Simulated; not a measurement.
# Ag2Be4, r2SCAN: a self-consistent calculation at fixed positions

Program: an electronic-structure code (development build), plane waves with its own PAW datasets. The cell is a known structure type with other elements put in, at an estimated volume, with no exact symmetry. It was generated, and needn't be a real material.

## Input

Lengths are in Å, energies in eV and positions fractional. Keys for the starting density, mixing and convergence are left out.

```yaml
crystal:
  lattice:
    - [-0.01200119, 3.23670331, 3.27015485]
    - [3.16584904, 0.00520876, 3.25294491]
    - [3.13116687, 3.18481119, 0.03988993]
  atoms:
    - { symbol: Ag, position: [0.982161, 0.034712, 0.974055] }
    - { symbol: Ag, position: [0.252897, 0.285922, 0.189444] }
    - { symbol: Be, position: [0.625901, 0.617627, 0.637186] }
    - { symbol: Be, position: [0.108166, 0.651338, 0.60802] }
    - { symbol: Be, position: [0.637759, 0.610162, 0.119658] }
    - { symbol: Be, position: [0.641155, 0.124421, 0.605004] }
kpoints:
  mp_grid: { grid: [5, 5, 5], shift: [0.5, 0.5, 0.0] }
magnetization:
  spin_polarized: false
scf:
  occupations: { method: gaussian, width: 0.0281 }
  lower_state_search: "off"
hamiltonian:
  pseudopotentials: { kind: paw }
  xc: r2scan
basis:
  ecutwfc: 500
```

## Result

- Free energy: -15580.7917 eV per cell, -2596.7986 eV per atom (its zero depends on the PAW datasets)
- Energy extrapolated to zero smearing: -15580.7915 eV per cell
- Valence electrons: 46
- k-points at the start of the run: 63
- Spin: not polarised

Electrons near each atom are the smooth valence density's integral over a sphere (radii in Å: Ag 1.40, Be 1.31). The spheres may overlap, only waves up to 11 Å⁻¹ are summed, and the values aren't ionic charges.

| Atom | Electrons |
|---|---|
| Ag 1 | 18.35 |
| Ag 2 | 18.34 |
| Be 3 | 2.13 |
| Be 4 | 2.09 |
| Be 5 | 2.13 |
| Be 6 | 2.12 |

Long-wave Fourier components of the smooth valence density, as its integral over the cell times exp(-iG·r), in electrons:

| h k l | d, Å | Re | Im |
|---|---|---|---|
| 1 0 0 | 3.727 | 12.9 | -11.3 |
| 1 1 1 | 3.708 | 11.2 | 13.6 |
| 0 1 0 | 3.701 | 9.52 | -15.8 |
| 0 0 1 | 3.647 | 18.0 | -9.71 |
| 1 1 0 | 3.241 | 0.47 | 1.81 |
| 1 0 1 | 3.208 | 0.19 | -1.11 |
| 0 1 1 | 3.154 | -0.13 | -2.75 |
| 2 1 1 | 2.300 | 19.7 | 2.79 |
| 1 2 1 | 2.269 | 19.4 | -2.43 |
| 1 -1 0 | 2.266 | 18.8 | 5.08 |
| 0 1 -1 | 2.260 | 17.0 | -9.15 |
| 1 0 -1 | 2.252 | 18.6 | -4.27 |
| 1 1 2 | 2.232 | 17.7 | 6.88 |
| 2 2 1 | 1.958 | 7.16 | -8.41 |

This state isn't known to be the ground state.
